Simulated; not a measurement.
# Fe4C4O12, PBE +U: a self-consistent calculation at fixed positions

Program: an electronic-structure code (development build), plane waves with its own PAW datasets. The cell matches entry 9015324 of the Crystallography Open Database, at 1.031 times its volume per atom.

## Input

Lengths are in Å, energies in eV and positions fractional. Keys for the starting density, mixing and convergence are left out.

```yaml
crystal:
  lattice:
    - [0.0, 2.72011295, 10.21471731]
    - [-2.35568837, -1.36005648, 10.21471731]
    - [2.35568837, -1.36005648, 10.21471731]
  atoms:
    - { symbol: Fe, position: [0.0, 0.0, 0.0], spin: 4.0 }
    - { symbol: Fe, position: [0.5, 0.5, 0.5], spin: 4.0 }
    - { symbol: Fe, position: [0.25, 0.25, 0.25], spin: -4.0 }
    - { symbol: Fe, position: [0.75, 0.75, 0.75], spin: -4.0 }
    - { symbol: C, position: [0.125, 0.125, 0.125] }
    - { symbol: C, position: [0.625, 0.625, 0.625] }
    - { symbol: C, position: [0.375, 0.375, 0.375] }
    - { symbol: C, position: [0.875, 0.875, 0.875] }
    - { symbol: O, position: [0.125, 0.852, 0.398] }
    - { symbol: O, position: [0.625, 0.352, 0.898] }
    - { symbol: O, position: [0.398, 0.125, 0.852] }
    - { symbol: O, position: [0.898, 0.625, 0.352] }
    - { symbol: O, position: [0.352, 0.898, 0.625] }
    - { symbol: O, position: [0.852, 0.398, 0.125] }
    - { symbol: O, position: [0.375, 0.648, 0.102] }
    - { symbol: O, position: [0.875, 0.148, 0.602] }
    - { symbol: O, position: [0.102, 0.375, 0.648] }
    - { symbol: O, position: [0.602, 0.875, 0.148] }
    - { symbol: O, position: [0.148, 0.602, 0.875] }
    - { symbol: O, position: [0.648, 0.102, 0.375] }
kpoints:
  mp_grid: { grid: [5, 5, 5], shift: [0.0, 0.0, 0.0] }
magnetization:
  spin_polarized: true
scf:
  occupations: { method: fermi_dirac }
hamiltonian:
  pseudopotentials: { kind: paw }
  xc: pbe
  hubbard:
    projectors: all-electron-ortho-atomic
    sites: [{ species: Fe, l: d, u: 4.91, j: 0.78 }]
basis:
  ecutwfc: 420
```

## Result

- Free energy: -25726.1342 eV per cell, -1286.3067 eV per atom (its zero depends on the PAW datasets)
- Energy extrapolated to zero smearing: -25726.1342 eV per cell
- Valence electrons: 152
- k-points at the start of the run: 63 (the crystal's symmetry wasn't imposed)
- Spin: collinear
- Total spin moment of the cell: about 0.0 μB

Electrons near each atom are the smooth valence density's integral over a sphere (radii in Å: Fe 1.40, C 1.06, O 0.95). The spheres may overlap, only waves up to 11 Å⁻¹ are summed, and the values aren't ionic charges. The spin moments are the program's own, from other spheres that don't overlap.

| Atom | Electrons | Spin moment, μB |
|---|---|---|
| Fe 1 | 15.24 | 3.48 |
| Fe 2 | 15.24 | 3.48 |
| Fe 3 | 15.24 | -3.48 |
| Fe 4 | 15.24 | -3.48 |
| C 5 | 5.97 | 0.00 |
| C 6 | 5.97 | 0.00 |
| C 7 | 5.97 | 0.00 |
| C 8 | 5.97 | 0.00 |
| O 9 | 5.99 | 0.00 |
| O 10 | 5.99 | 0.00 |
| O 11 | 5.99 | 0.00 |
| O 12 | 5.99 | 0.00 |
| O 13 | 5.99 | 0.00 |
| O 14 | 5.99 | 0.00 |
| O 15 | 5.99 | 0.00 |
| O 16 | 5.99 | 0.00 |
| O 17 | 5.99 | 0.00 |
| O 18 | 5.99 | 0.00 |
| O 19 | 5.99 | 0.00 |
| O 20 | 5.99 | 0.00 |

Long-wave Fourier components of the smooth valence density, as its integral over the cell times exp(-iG·r), in electrons:

| h k l | d, Å | Re | Im |
|---|---|---|---|
| 1 0 0 | 4.045 | 0.00 | -0.03 |
| 1 0 1 | 3.943 | -0.03 | 0.00 |
| 1 1 0 | 3.943 | -0.03 | 0.00 |
| 0 1 1 | 3.943 | 0.06 | 0.00 |
| 1 1 2 | 3.601 | 25.6 | 0.00 |
| 1 2 1 | 3.601 | 25.8 | 0.00 |
| 2 1 1 | 3.601 | 25.7 | 0.00 |
| 2 1 2 | 3.396 | 0.00 | -0.08 |
| 2 2 1 | 3.396 | 0.00 | 0.05 |
| 1 2 2 | 3.396 | 0.00 | 0.03 |
| 2 3 2 | 2.985 | 0.00 | -0.12 |
| 3 2 2 | 2.985 | 0.00 | 0.10 |
| 3 2 3 | 2.793 | 62.7 | 0.00 |
| 3 3 2 | 2.793 | 62.9 | 0.00 |

This state isn't known to be the ground state.
